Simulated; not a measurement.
# CdN2Cl2Sb2Mn2, PBE: a self-consistent calculation at fixed positions

Program: an electronic-structure code (development build), plane waves with its own PAW datasets. The cell is a stack of two films. It was generated, and needn't be a real material.

## Input

Lengths are in Å, energies in eV and positions fractional. Keys for the starting density, mixing and convergence are left out.

```yaml
crystal:
  lattice:
    - [4.017945, 0.013163, -0.03465]
    - [0.018928, 5.742608, -0.007603]
    - [-0.085826, -0.013097, 10.029314]
  atoms:
    - { symbol: Cd, position: [0.54411, 0.104186, 0.306368] }
    - { symbol: "N", position: [0.548708, 0.331717, 0.137258] }
    - { symbol: "N", position: [0.546024, 0.882079, 0.423712] }
    - { symbol: Cl, position: [0.03801, 0.340805, 0.437409] }
    - { symbol: Cl, position: [0.954117, 0.869689, 0.149809] }
    - { symbol: Sb, position: [0.30049, 0.092672, 0.912489] }
    - { symbol: Sb, position: [0.269281, 0.54047, 0.693249] }
    - { symbol: Mn, position: [0.745097, 0.795159, 0.782869] }
    - { symbol: Mn, position: [0.782243, 0.368127, 0.79922] }
kpoints:
  mp_grid: { grid: [5, 3, 2], shift: [0.5, 0.5, 0.5] }
magnetization:
  spin_polarized: false
scf:
  occupations: { method: fermi_dirac }
  lower_state_search: "off"
hamiltonian:
  pseudopotentials: { kind: paw }
  xc: pbe
basis:
  ecutwfc: 420
```

## Result

- Free energy: -31933.6257 eV per cell, -3548.1806 eV per atom (its zero depends on the PAW datasets)
- Energy extrapolated to zero smearing: -31933.3006 eV per cell
- Valence electrons: 104
- k-points at the start of the run: 15
- Spin: not polarised

Electrons near each atom are the smooth valence density's integral over a sphere (radii in Å: Cd 1.40, N 1.02, Cl 1.28, Sb 1.40, Mn 1.40). The spheres may overlap, only waves up to 11 Å⁻¹ are summed, and the values aren't ionic charges.

| Atom | Electrons |
|---|---|
| Cd 1 | 19.32 |
| N 2 | 4.26 |
| N 3 | 4.59 |
| Cl 4 | 6.10 |
| Cl 5 | 6.07 |
| Sb 6 | 12.90 |
| Sb 7 | 13.17 |
| Mn 8 | 14.22 |
| Mn 9 | 14.48 |

Long-wave Fourier components of the smooth valence density, as its integral over the cell times exp(-iG·r), in electrons:

| h k l | d, Å | Re | Im |
|---|---|---|---|
| 0 0 1 | 10.028 | 4.44 | 16.6 |
| 0 1 0 | 5.742 | 8.75 | -12.9 |
| 0 0 2 | 5.014 | -34.8 | 24.4 |
| 0 1 -1 | 4.989 | 18.6 | 22.8 |
| 0 1 1 | 4.978 | -5.47 | -26.6 |
| 1 0 0 | 4.017 | -16.1 | 9.67 |
| 0 1 -2 | 3.782 | -8.41 | -20.9 |
| 0 1 2 | 3.772 | 18.9 | 15.9 |
| 1 0 -1 | 3.752 | 4.36 | -10.8 |
| 1 0 1 | 3.707 | 1.11 | 13.0 |
| 0 0 3 | 3.343 | -4.21 | -14.4 |
| 1 1 0 | 3.302 | -18.4 | 9.64 |
| 1 -1 0 | 3.282 | -9.87 | -5.89 |
| 1 0 -2 | 3.162 | 17.4 | -8.94 |

This state isn't known to be the ground state.
